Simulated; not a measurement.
# Si2Cu2Tm2, r2SCAN: a self-consistent calculation at fixed positions

Program: an electronic-structure code (development build), plane waves with its own PAW datasets. The cell is a known structure type with other elements put in, then strained and with its atoms displaced. It was generated, and needn't be a real material.

## Input

Lengths are in Å, energies in eV and positions fractional. Keys for the starting density, mixing and convergence are left out.

```yaml
crystal:
  lattice:
    - [2.042854, 3.530768, -0.013473]
    - [-2.062197, 3.541936, 0.02694]
    - [-0.068887, 0.013254, 7.055094]
  atoms:
    - { symbol: Si, position: [0.380268, 0.36651, 0.766918] }
    - { symbol: Si, position: [0.687415, 0.679512, 0.258014] }
    - { symbol: Cu, position: [0.299021, 0.406492, 0.290033] }
    - { symbol: Cu, position: [0.616143, 0.708048, 0.728896] }
    - { symbol: Tm, position: [0.004482, 0.024779, 0.023134] }
    - { symbol: Tm, position: [0.015309, 0.055453, 0.457179] }
kpoints:
  mp_grid: { grid: [5, 5, 3], shift: [0.5, 0.0, 0.0] }
magnetization:
  spin_polarized: false
scf:
  occupations: { method: fermi_dirac, width: 0.0224 }
  lower_state_search: standard
hamiltonian:
  pseudopotentials: { kind: paw }
  xc: r2scan
basis:
  ecutwfc: 500
```

## Result

- Free energy: -40385.8365 eV per cell, -6730.9728 eV per atom (its zero depends on the PAW datasets)
- Energy extrapolated to zero smearing: -40385.8100 eV per cell
- Valence electrons: 92
- k-points at the start of the run: 38
- Spin: not polarised

Electrons near each atom are the smooth valence density's integral over a sphere (radii in Å: Si 1.40, Cu 1.40, Tm 1.40). The spheres may overlap, only waves up to 11 Å⁻¹ are summed, and the values aren't ionic charges.

| Atom | Electrons |
|---|---|
| Si 1 | 3.62 |
| Si 2 | 3.82 |
| Cu 3 | 19.09 |
| Cu 4 | 18.86 |
| Tm 5 | 20.95 |
| Tm 6 | 21.13 |

Long-wave Fourier components of the smooth valence density, as its integral over the cell times exp(-iG·r), in electrons:

| h k l | d, Å | Re | Im |
|---|---|---|---|
| 0 0 1 | 7.054 | -6.16 | -8.28 |
| 0 1 0 | 3.558 | 14.3 | -1.85 |
| 1 0 0 | 3.542 | 16.1 | -6.18 |
| 1 1 0 | 3.536 | 20.0 | -9.11 |
| 0 0 2 | 3.527 | -0.74 | 7.89 |
| 0 1 1 | 3.201 | -17.4 | 4.35 |
| 1 0 -1 | 3.184 | 25.1 | 17.0 |
| 1 1 1 | 3.166 | 26.2 | -5.78 |
| 1 1 -1 | 3.157 | -19.0 | 10.2 |
| 0 1 -1 | 3.153 | 26.7 | 1.33 |
| 1 0 1 | 3.146 | -19.1 | -10.6 |
| 0 1 2 | 2.529 | 47.3 | -14.1 |
| 1 0 -2 | 2.518 | 30.2 | -2.85 |
| 1 1 2 | 2.502 | 26.4 | -5.14 |

This state isn't known to be the ground state.
